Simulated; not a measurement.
# H2, PBE: a self-consistent calculation at fixed positions

Program: an electronic-structure code (development build), plane waves with its own PAW datasets. The system is an isolated atom, molecule or cluster in a periodic box.

## Input

Lengths are in Å, energies in eV and positions fractional. Keys for the starting density, mixing and convergence are left out.

```yaml
crystal:
  lattice:
    - [11.006873, 0.0, 0.0]
    - [0.0, 11.66115, 0.0]
    - [0.0, 0.0, 9.446721]
  atoms:
    - { symbol: H, position: [0.836948, 0.827565, 0.910415] }
    - { symbol: H, position: [0.84056, 0.798874, 0.839678] }
kpoints:
  mp_grid: { grid: [1, 1, 1], shift: [0.0, 0.0, 0.0] }
magnetization:
  spin_polarized: false
scf:
  occupations: { method: fermi_dirac, width: 0.0348 }
  lower_state_search: "off"
hamiltonian:
  pseudopotentials: { kind: paw }
  xc: pbe
basis:
  ecutwfc: 420
```

## Result

- Free energy: -31.7443 eV per cell, -15.8722 eV per atom (its zero depends on the PAW datasets)
- Energy extrapolated to zero smearing: -31.7443 eV per cell
- Valence electrons: 2
- k-points at the start of the run: 1
- Spin: not polarised

Electrons near each atom are the smooth valence density's integral over a sphere (radii in Å: H 0.66). The spheres may overlap, only waves up to 11 Å⁻¹ are summed, and the values aren't ionic charges.

| Atom | Electrons |
|---|---|
| H 1 | 0.78 |
| H 2 | 0.78 |

Long-wave Fourier components of the smooth valence density, as its integral over the cell times exp(-iG·r), in electrons:

| h k l | d, Å | Re | Im |
|---|---|---|---|
| 0 1 0 | 11.661 | 0.75 | 1.78 |
| 1 0 0 | 11.007 | 1.02 | 1.64 |
| 0 0 1 | 9.447 | 1.33 | 1.33 |
| 1 1 0 | 8.004 | -1.08 | 1.52 |
| 1 -1 0 | 8.004 | 1.84 | -0.30 |
| 0 1 1 | 7.340 | -0.68 | 1.66 |
| 0 1 -1 | 7.340 | 1.70 | 0.70 |
| 1 0 1 | 7.168 | -0.41 | 1.77 |
| 1 0 -1 | 7.168 | 1.77 | 0.41 |
| 1 1 1 | 6.107 | -1.72 | 0.29 |
| 1 1 -1 | 6.107 | 0.30 | 1.75 |
| 1 -1 1 | 6.107 | 1.44 | 1.04 |
| 1 -1 -1 | 6.107 | 1.01 | -1.41 |
| 0 2 0 | 5.831 | -1.23 | 1.25 |

This state isn't known to be the ground state.
